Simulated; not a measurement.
# Ce6S8, r2SCAN: a self-consistent calculation at fixed positions

Program: an electronic-structure code (development build), plane waves with its own PAW datasets. The cell is a known structure type with other elements put in, then strained and with its atoms displaced. It was generated, and needn't be a real material.

## Input

Lengths are in Å, energies in eV and positions fractional. Keys for the starting density, mixing and convergence are left out.

```yaml
crystal:
  lattice:
    - [-4.259112, 4.342823, 4.382342]
    - [4.185419, -4.255353, 4.221179]
    - [4.204526, 4.200767, -4.294872]
  atoms:
    - { symbol: Ce, position: [0.243599, 0.641142, 0.370504] }
    - { symbol: Ce, position: [0.354988, 0.259073, 0.61939] }
    - { symbol: Ce, position: [0.71796, 0.846745, 0.091864] }
    - { symbol: Ce, position: [0.174541, 0.788655, 0.934033] }
    - { symbol: Ce, position: [0.65296, 0.364706, 0.295671] }
    - { symbol: Ce, position: [0.881043, 0.114772, 0.788012] }
    - { symbol: S, position: [0.169628, 0.157694, 0.173997] }
    - { symbol: S, position: [0.865409, 0.482059, 0.983095] }
    - { symbol: S, position: [0.505621, 0.008532, 0.298113] }
    - { symbol: S, position: [0.966929, 0.840967, 0.47004] }
    - { symbol: S, position: [0.316284, 0.524661, 0.062445] }
    - { symbol: S, position: [0.65203, 0.635174, 0.624206] }
    - { symbol: S, position: [0.980784, 0.357679, 0.501791] }
    - { symbol: S, position: [0.510634, 0.018729, 0.91847] }
kpoints:
  mp_grid: { grid: [3, 3, 3], shift: [0.5, 0.5, 0.0] }
magnetization:
  spin_polarized: false
scf:
  occupations: { method: fermi_dirac, width: 0.0638 }
  lower_state_search: standard
hamiltonian:
  pseudopotentials: { kind: paw }
  xc: r2scan
basis:
  ecutwfc: 500
```

## Result

- Free energy: -46810.5602 eV per cell, -3343.6114 eV per atom (its zero depends on the PAW datasets)
- Energy extrapolated to zero smearing: -46810.3041 eV per cell
- Valence electrons: 120
- k-points at the start of the run: 14
- Spin: not polarised

Electrons near each atom are the smooth valence density's integral over a sphere (radii in Å: Ce 1.40, S 1.32). The spheres may overlap, only waves up to 11 Å⁻¹ are summed, and the values aren't ionic charges.

| Atom | Electrons |
|---|---|
| Ce 1 | 9.42 |
| Ce 2 | 9.27 |
| Ce 3 | 9.38 |
| Ce 4 | 9.56 |
| Ce 5 | 9.64 |
| Ce 6 | 9.34 |
| S 7 | 5.51 |
| S 8 | 5.48 |
| S 9 | 5.72 |
| S 10 | 5.43 |
| S 11 | 5.57 |
| S 12 | 5.51 |
| S 13 | 5.51 |
| S 14 | 5.62 |

Long-wave Fourier components of the smooth valence density, as its integral over the cell times exp(-iG·r), in electrons:

| h k l | d, Å | Re | Im |
|---|---|---|---|
| 1 0 0 | 6.123 | -0.73 | -0.84 |
| 1 0 -1 | 6.058 | 2.30 | -4.43 |
| 1 -1 0 | 6.023 | -4.21 | 1.30 |
| 0 1 -1 | 6.000 | 5.53 | 3.62 |
| 0 1 0 | 5.955 | 0.98 | 0.71 |
| 0 0 1 | 5.948 | 3.98 | -7.18 |
| 1 1 -1 | 4.301 | -3.56 | -1.81 |
| 1 -1 1 | 4.271 | -7.76 | 10.4 |
| 1 -1 -1 | 4.194 | -4.19 | -0.83 |
| 2 0 -1 | 3.545 | 4.98 | -9.59 |
| 2 -1 0 | 3.530 | -1.18 | 9.42 |
| 2 -1 -1 | 3.495 | -0.80 | 13.6 |
| 1 1 0 | 3.488 | 2.12 | 5.55 |
| 1 1 -2 | 3.482 | -4.48 | -16.0 |

This state isn't known to be the ground state.
